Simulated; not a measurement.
# LaBAl2Ru2, r2SCAN: a self-consistent calculation at fixed positions

Program: an electronic-structure code (development build), plane waves with its own PAW datasets. The cell is strained, with displaced atoms. It was generated, and needn't be a real material.

## Input

Lengths are in Å, energies in eV and positions fractional. Keys for the starting density, mixing and convergence are left out.

```yaml
crystal:
  lattice:
    - [4.055616, -0.033304, -0.019662]
    - [-0.033304, 3.949571, 0.063999]
    - [-0.026436, 0.086051, 5.513557]
  atoms:
    - { symbol: La, position: [0.997722, 0.011057, 0.490655] }
    - { symbol: B, position: [0.006274, 0.007146, 0.01131] }
    - { symbol: Al, position: [0.494478, 0.492026, 0.261101] }
    - { symbol: Al, position: [0.471394, 0.497223, 0.733747] }
    - { symbol: Ru, position: [0.001828, 0.503069, 0.989995] }
    - { symbol: Ru, position: [0.499376, 0.003044, 0.996115] }
kpoints:
  mp_grid: { grid: [5, 5, 3], shift: [0.0, 0.5, 0.0] }
magnetization:
  spin_polarized: false
scf:
  occupations: { method: fermi_dirac }
  lower_state_search: "off"
hamiltonian:
  pseudopotentials: { kind: paw }
  xc: r2scan
basis:
  ecutwfc: 500
```

## Result

- Free energy: -19286.4336 eV per cell, -3214.4056 eV per atom (its zero depends on the PAW datasets)
- Energy extrapolated to zero smearing: -19286.3978 eV per cell
- Valence electrons: 52
- k-points at the start of the run: 38
- Spin: not polarised

Electrons near each atom are the smooth valence density's integral over a sphere (radii in Å: La 1.40, B 1.15, Al 1.40, Ru 1.40). The spheres may overlap, only waves up to 11 Å⁻¹ are summed, and the values aren't ionic charges.

| Atom | Electrons |
|---|---|
| La 1 | 8.36 |
| B 2 | 3.57 |
| Al 3 | 2.67 |
| Al 4 | 2.74 |
| Ru 5 | 15.88 |
| Ru 6 | 15.84 |

Long-wave Fourier components of the smooth valence density, as its integral over the cell times exp(-iG·r), in electrons:

| h k l | d, Å | Re | Im |
|---|---|---|---|
| 0 0 1 | 5.511 | 21.6 | 0.56 |
| 1 0 0 | 4.055 | 5.52 | -0.47 |
| 0 1 0 | 3.948 | 5.42 | -0.60 |
| 1 0 -1 | 3.281 | -3.07 | -0.31 |
| 0 1 1 | 3.259 | -2.94 | -0.54 |
| 1 0 1 | 3.252 | -2.79 | -0.24 |
| 0 1 -1 | 3.162 | -2.69 | 1.01 |
| 1 -1 0 | 2.852 | -12.8 | 0.10 |
| 1 1 0 | 2.806 | -12.7 | 0.27 |
| 0 0 2 | 2.756 | 21.5 | 1.75 |
| 1 -1 -1 | 2.564 | -18.3 | 0.47 |
| 1 1 1 | 2.517 | -17.9 | -0.51 |
| 1 -1 1 | 2.503 | -17.7 | -1.38 |
| 1 1 -1 | 2.484 | -17.5 | 1.32 |

This state isn't known to be the ground state.
